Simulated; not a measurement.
# FeS, r2SCAN: a self-consistent calculation at fixed positions

Program: an electronic-structure code (development build), plane waves with its own PAW datasets. The cell is a known structure type with other elements put in, then strained and with its atoms displaced. It was generated, and needn't be a real material.

## Input

Lengths are in Å, energies in eV and positions fractional. Keys for the starting density, mixing and convergence are left out.

```yaml
crystal:
  lattice:
    - [-0.076451, 2.406969, 2.431828]
    - [2.416894, -0.076581, 2.431957]
    - [2.461811, 2.452015, -0.121497]
  atoms:
    - { symbol: Fe, position: [0.004717, 0.995475, 0.020572] }
    - { symbol: S, position: [0.229858, 0.256549, 0.262793] }
kpoints:
  mp_grid: { grid: [6, 6, 6], shift: [0.5, 0.5, 0.0] }
magnetization:
  spin_polarized: true
scf:
  occupations: { method: methfessel_paxton, width: 0.0434 }
hamiltonian:
  pseudopotentials: { kind: paw }
  xc: r2scan
basis:
  ecutwfc: 500
```

## Result

- Free energy: -5391.9150 eV per cell, -2695.9575 eV per atom (its zero depends on the PAW datasets)
- Energy extrapolated to zero smearing: -5391.9150 eV per cell
- Valence electrons: 22
- k-points at the start of the run: 108
- Spin: collinear
- Total spin moment of the cell: about 1.1 μB

Electrons near each atom are the smooth valence density's integral over a sphere (radii in Å: Fe 1.40, S 1.32). The spheres may overlap, only waves up to 11 Å⁻¹ are summed, and the values aren't ionic charges. The spin moments are the program's own, from other spheres that don't overlap.

| Atom | Electrons | Spin moment, μB |
|---|---|---|
| Fe 1 | 16.39 | 0.99 |
| S 2 | 5.91 | -0.05 |

Long-wave Fourier components of the smooth valence density, as the integral over the cell of the density times exp(-iG·r), in electrons:

| h k l | d, Å | Re | Im |
|---|---|---|---|
| 0 0 1 | 2.943 | 11.0 | -4.00 |
| 0 1 0 | 2.874 | 11.1 | -2.11 |
| 1 0 0 | 2.873 | 11.5 | -2.74 |
| 1 1 1 | 2.757 | 10.8 | 0.79 |
| 1 1 0 | 2.488 | 8.41 | -0.18 |
| 0 1 1 | 2.475 | 8.35 | -0.84 |
| 1 0 1 | 2.465 | 8.25 | -1.71 |
| 1 0 -1 | 1.800 | 7.93 | 0.84 |
| 0 1 -1 | 1.796 | 7.84 | 1.20 |
| 1 -1 0 | 1.760 | 7.68 | -0.36 |
| 1 1 2 | 1.734 | 7.27 | -1.87 |
| 1 2 1 | 1.713 | 7.32 | -0.72 |
| 2 1 1 | 1.710 | 7.26 | -1.09 |
| 1 1 -1 | 1.538 | 6.11 | 0.81 |

This state isn't known to be the ground state.
